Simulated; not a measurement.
# Sb2Ag6S6, PBE: a self-consistent calculation at fixed positions

Program: an electronic-structure code (development build), plane waves with its own PAW datasets. The cell is disordered. It was generated, and needn't be a real material.

## Input

Lengths are in Å, energies in eV and positions fractional. Keys for the starting density, mixing and convergence are left out.

```yaml
crystal:
  lattice:
    - [7.599317, -0.382595, 0.182441]
    - [-0.417306, 6.657074, -0.096644]
    - [0.032629, 1.128414, 6.538912]
  atoms:
    - { symbol: Sb, position: [0.98548, 0.880841, 0.396704] }
    - { symbol: Sb, position: [0.573275, 0.912892, 0.325152] }
    - { symbol: Ag, position: [0.513439, 0.337597, 0.426057] }
    - { symbol: Ag, position: [0.251884, 0.987361, 0.716365] }
    - { symbol: Ag, position: [0.930166, 0.404003, 0.360467] }
    - { symbol: Ag, position: [0.81301, 0.769522, 0.009213] }
    - { symbol: Ag, position: [0.126809, 0.388671, 0.823996] }
    - { symbol: Ag, position: [0.285308, 0.630422, 0.157059] }
    - { symbol: S, position: [0.27249, 0.060136, 0.130025] }
    - { symbol: S, position: [0.484132, 0.292951, 0.864109] }
    - { symbol: S, position: [0.77218, 0.213898, 0.042792] }
    - { symbol: S, position: [0.7816, 0.49328, 0.725507] }
    - { symbol: S, position: [0.444853, 0.65256, 0.684281] }
    - { symbol: S, position: [0.630212, 0.015918, 0.71395] }
kpoints:
  mp_grid: { grid: [3, 3, 3], shift: [0.0, 0.0, 0.0] }
magnetization:
  spin_polarized: false
scf:
  occupations: { method: fermi_dirac }
  lower_state_search: "off"
hamiltonian:
  pseudopotentials: { kind: paw }
  xc: pbe
basis:
  ecutwfc: 420
```

## Result

- Free energy: -63917.5804 eV per cell, -4565.5415 eV per atom (its zero depends on the PAW datasets)
- Energy extrapolated to zero smearing: -63917.4447 eV per cell
- Valence electrons: 180
- k-points at the start of the run: 14
- Spin: not polarised

Electrons near each atom are the smooth valence density's integral over a sphere (radii in Å: Sb 1.40, Ag 1.40, S 1.32). The spheres may overlap, only waves up to 11 Å⁻¹ are summed, and the values aren't ionic charges.

| Atom | Electrons |
|---|---|
| Sb 1 | 12.86 |
| Sb 2 | 12.89 |
| Ag 3 | 17.83 |
| Ag 4 | 17.86 |
| Ag 5 | 17.82 |
| Ag 6 | 17.83 |
| Ag 7 | 17.81 |
| Ag 8 | 17.82 |
| S 9 | 5.10 |
| S 10 | 5.09 |
| S 11 | 5.08 |
| S 12 | 5.09 |
| S 13 | 5.08 |
| S 14 | 5.09 |

Long-wave Fourier components of the smooth valence density, as its integral over the cell times exp(-iG·r), in electrons:

| h k l | d, Å | Re | Im |
|---|---|---|---|
| 1 0 0 | 7.557 | 2.16 | -8.31 |
| 0 0 1 | 6.551 | -4.32 | -10.4 |
| 0 1 0 | 6.544 | -6.65 | 3.05 |
| 1 -1 0 | 5.263 | -6.68 | -4.00 |
| 0 1 1 | 5.047 | 9.35 | 23.9 |
| 1 0 1 | 5.046 | 26.7 | -2.46 |
| 1 0 -1 | 4.859 | -8.01 | -6.25 |
| 1 1 0 | 4.682 | -14.1 | 5.85 |
| 1 -1 -1 | 4.321 | -2.31 | 8.60 |
| 0 1 -1 | 4.302 | -17.9 | 9.73 |
| 1 1 1 | 4.083 | 2.67 | -6.38 |
| 1 -1 1 | 3.914 | 16.5 | 29.5 |
| 2 0 0 | 3.778 | -2.30 | 7.56 |
| 1 1 -1 | 3.584 | -30.3 | 21.3 |

This state isn't known to be the ground state.
